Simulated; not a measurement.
# Tl2CdGeSe4, r2SCAN: a self-consistent calculation at fixed positions

Program: an electronic-structure code (development build), plane waves with its own PAW datasets. The cell is a known structure type with other elements put in, then strained and with its atoms displaced. It was generated, and needn't be a real material.

## Input

Lengths are in Å, energies in eV and positions fractional. Keys for the starting density, mixing and convergence are left out.

```yaml
crystal:
  lattice:
    - [-4.166217, 4.137431, 3.601456]
    - [4.021549, -4.167826, 3.466112]
    - [4.11091, 4.112519, -3.637455]
  atoms:
    - { symbol: Tl, position: [0.507905, 0.990257, 0.533418] }
    - { symbol: Tl, position: [0.009207, 0.491904, 0.521151] }
    - { symbol: Cd, position: [0.515659, 0.481987, 0.975849] }
    - { symbol: Ge, position: [0.985147, 0.981053, 0.981072] }
    - { symbol: Se, position: [0.967064, 0.966471, 0.385568] }
    - { symbol: Se, position: [0.055839, 0.416713, 0.991235] }
    - { symbol: Se, position: [0.604641, 0.616109, 0.624409] }
    - { symbol: Se, position: [0.43366, 0.084127, 0.037369] }
kpoints:
  mp_grid: { grid: [4, 4, 3], shift: [0.0, 0.0, 0.5] }
magnetization:
  spin_polarized: false
scf:
  occupations: { method: gaussian, width: 0.1012 }
  lower_state_search: "off"
hamiltonian:
  pseudopotentials: { kind: paw }
  xc: r2scan
basis:
  ecutwfc: 500
```

## Result

- Free energy: -57403.2481 eV per cell, -7175.4060 eV per atom (its zero depends on the PAW datasets)
- Energy extrapolated to zero smearing: -57403.2478 eV per cell
- Valence electrons: 124
- k-points at the start of the run: 26
- Spin: not polarised

Electrons near each atom are the smooth valence density's integral over a sphere (radii in Å: Tl 1.40, Cd 1.40, Ge 1.40, Se 1.40). The spheres may overlap, only waves up to 11 Å⁻¹ are summed, and the values aren't ionic charges.

| Atom | Electrons |
|---|---|
| Tl 1 | 11.17 |
| Tl 2 | 11.14 |
| Cd 3 | 18.52 |
| Ge 4 | 12.56 |
| Se 5 | 14.80 |
| Se 6 | 14.83 |
| Se 7 | 14.94 |
| Se 8 | 14.87 |

Long-wave Fourier components of the smooth valence density, as its integral over the cell times exp(-iG·r), in electrons:

| h k l | d, Å | Re | Im |
|---|---|---|---|
| 1 -1 0 | 5.830 | 19.3 | -1.34 |
| 0 0 1 | 5.750 | 15.9 | 5.79 |
| 1 0 -1 | 5.444 | -1.43 | -0.58 |
| 0 1 -1 | 5.389 | -2.45 | -3.06 |
| 1 0 0 | 5.341 | -2.24 | 3.65 |
| 0 1 0 | 5.224 | -1.96 | -2.22 |
| 1 -1 1 | 4.125 | 6.16 | -3.95 |
| 1 -1 -1 | 4.063 | 13.0 | -8.73 |
| 1 1 -1 | 3.531 | -4.40 | 9.22 |
| 2 -1 -1 | 3.299 | -5.04 | 35.7 |
| 2 -1 0 | 3.291 | -3.42 | 36.0 |
| 0 1 -2 | 3.284 | -7.39 | -22.2 |
| 1 0 -2 | 3.280 | -3.03 | -31.0 |
| 1 -2 1 | 3.262 | -3.83 | -25.9 |

This state isn't known to be the ground state.
